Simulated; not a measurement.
# CaMg2Sb2Al, r2SCAN: a self-consistent calculation at fixed positions

Program: an electronic-structure code (development build), plane waves with its own PAW datasets. The cell is a crystal's, with a point defect. It was generated, and needn't be a real material.

## Input

Lengths are in Å, energies in eV and positions fractional. Keys for the starting density, mixing and convergence are left out.

```yaml
crystal:
  lattice:
    - [4.913563, 0.015557, 0.037037]
    - [-2.443309, 4.255502, 0.006014]
    - [0.060244, 0.046079, 8.060821]
  atoms:
    - { symbol: Ca, position: [0.990762, 0.004715, 0.997249] }
    - { symbol: Mg, position: [0.336063, 0.674484, 0.640445] }
    - { symbol: Mg, position: [0.654887, 0.324999, 0.365296] }
    - { symbol: Sb, position: [0.329446, 0.679695, 0.257172] }
    - { symbol: Sb, position: [0.663923, 0.326551, 0.755173] }
    - { symbol: Al, position: [0.003472, 0.005432, 0.47987] }
kpoints:
  mp_grid: { grid: [4, 4, 3], shift: [0.5, 0.0, 0.0] }
magnetization:
  spin_polarized: false
scf:
  occupations: { method: fermi_dirac }
  lower_state_search: "off"
hamiltonian:
  pseudopotentials: { kind: paw }
  xc: r2scan
basis:
  ecutwfc: 500
```

## Result

- Free energy: -19215.0903 eV per cell, -3202.5150 eV per atom (its zero depends on the PAW datasets)
- Energy extrapolated to zero smearing: -19215.0340 eV per cell
- Valence electrons: 63
- k-points at the start of the run: 24
- Spin: not polarised

Electrons near each atom are the smooth valence density's integral over a sphere (radii in Å: Ca 1.40, Mg 1.40, Sb 1.40, Al 1.40). The spheres may overlap, only waves up to 11 Å⁻¹ are summed, and the values aren't ionic charges.

| Atom | Electrons |
|---|---|
| Ca 1 | 8.26 |
| Mg 2 | 8.80 |
| Mg 3 | 8.86 |
| Sb 4 | 13.13 |
| Sb 5 | 13.13 |
| Al 6 | 1.81 |

Long-wave Fourier components of the smooth valence density, as its integral over the cell times exp(-iG·r), in electrons:

| h k l | d, Å | Re | Im |
|---|---|---|---|
| 0 0 1 | 8.060 | -5.78 | 0.08 |
| 1 0 0 | 4.268 | -11.7 | -0.07 |
| 0 1 0 | 4.263 | -9.10 | -0.11 |
| 1 -1 0 | 4.245 | -12.4 | -0.12 |
| 0 0 2 | 4.030 | -16.4 | 2.34 |
| 1 0 1 | 3.802 | 2.48 | 0.88 |
| 0 1 1 | 3.786 | 18.5 | -1.18 |
| 1 -1 1 | 3.768 | 17.9 | 0.53 |
| 0 1 -1 | 3.751 | 1.74 | -0.20 |
| 1 -1 -1 | 3.745 | 3.30 | -0.12 |
| 1 0 -1 | 3.743 | 19.3 | 1.29 |
| 1 0 2 | 2.958 | 4.34 | 0.16 |
| 0 1 2 | 2.945 | 26.7 | -1.07 |
| 1 -1 2 | 2.933 | 28.3 | 0.29 |

This state isn't known to be the ground state.
